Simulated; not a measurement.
# LiSnHGa, PBE: a self-consistent calculation at fixed positions

Program: an electronic-structure code (development build), plane waves with its own PAW datasets. The cell is a known structure type with other elements put in, at an estimated volume. It was generated, and needn't be a real material.

## Input

Lengths are in Å, energies in eV and positions fractional. Keys for the starting density, mixing and convergence are left out.

```yaml
crystal:
  lattice:
    - [4.117307, 0.0, 0.0]
    - [-2.058654, 3.565697, 0.0]
    - [0.0, 0.0, 4.767843]
  atoms:
    - { symbol: Li, position: [0.0, 0.0, 0.0] }
    - { symbol: Sn, position: [0.3333, 0.6667, 0.4521] }
    - { symbol: H, position: [0.6667, 0.3333, 0.9366] }
    - { symbol: Ga, position: [0.6667, 0.3333, 0.6006] }
kpoints:
  mp_grid: { grid: [5, 5, 4], shift: [0.0, 0.0, 0.0] }
magnetization:
  spin_polarized: false
scf:
  occupations: { method: gaussian, width: 0.0819 }
  lower_state_search: "off"
hamiltonian:
  pseudopotentials: { kind: paw }
  xc: pbe
basis:
  ecutwfc: 420
```

## Result

- Free energy: -10027.1082 eV per cell, -2506.7770 eV per atom (its zero depends on the PAW datasets)
- Energy extrapolated to zero smearing: -10027.1021 eV per cell
- Valence electrons: 31
- k-points at the start of the run: 33
- Spin: not polarised

Electrons near each atom are the smooth valence density's integral over a sphere (radii in Å: Li 1.40, Sn 1.40, H 0.66, Ga 1.40). The spheres may overlap, only waves up to 11 Å⁻¹ are summed, and the values aren't ionic charges.

| Atom | Electrons |
|---|---|
| Li 1 | 2.41 |
| Sn 2 | 12.48 |
| H 3 | 0.65 |
| Ga 4 | 12.44 |

Long-wave Fourier components of the smooth valence density, as its integral over the cell times exp(-iG·r), in electrons:

| h k l | d, Å | Re | Im |
|---|---|---|---|
| 0 0 1 | 4.768 | -16.3 | 3.58 |
| 0 1 0 | 3.566 | -8.09 | -1.15 |
| 1 0 0 | 3.566 | -8.09 | 1.15 |
| 1 -1 0 | 3.566 | -8.10 | -1.15 |
| 0 1 1 | 2.856 | 15.5 | -2.37 |
| 0 1 -1 | 2.856 | 1.97 | 0.79 |
| 1 0 1 | 2.856 | 1.97 | -0.79 |
| 1 0 -1 | 2.856 | 15.5 | 2.37 |
| 1 -1 1 | 2.856 | 15.5 | -2.37 |
| 1 -1 -1 | 2.856 | 1.98 | 0.79 |
| 0 0 2 | 2.384 | 9.83 | -3.42 |
| 1 1 0 | 2.059 | 14.4 | 0.00 |
| 1 -2 0 | 2.059 | 14.4 | 0.00 |
| 2 -1 0 | 2.059 | 14.4 | 0.00 |

This state isn't known to be the ground state.
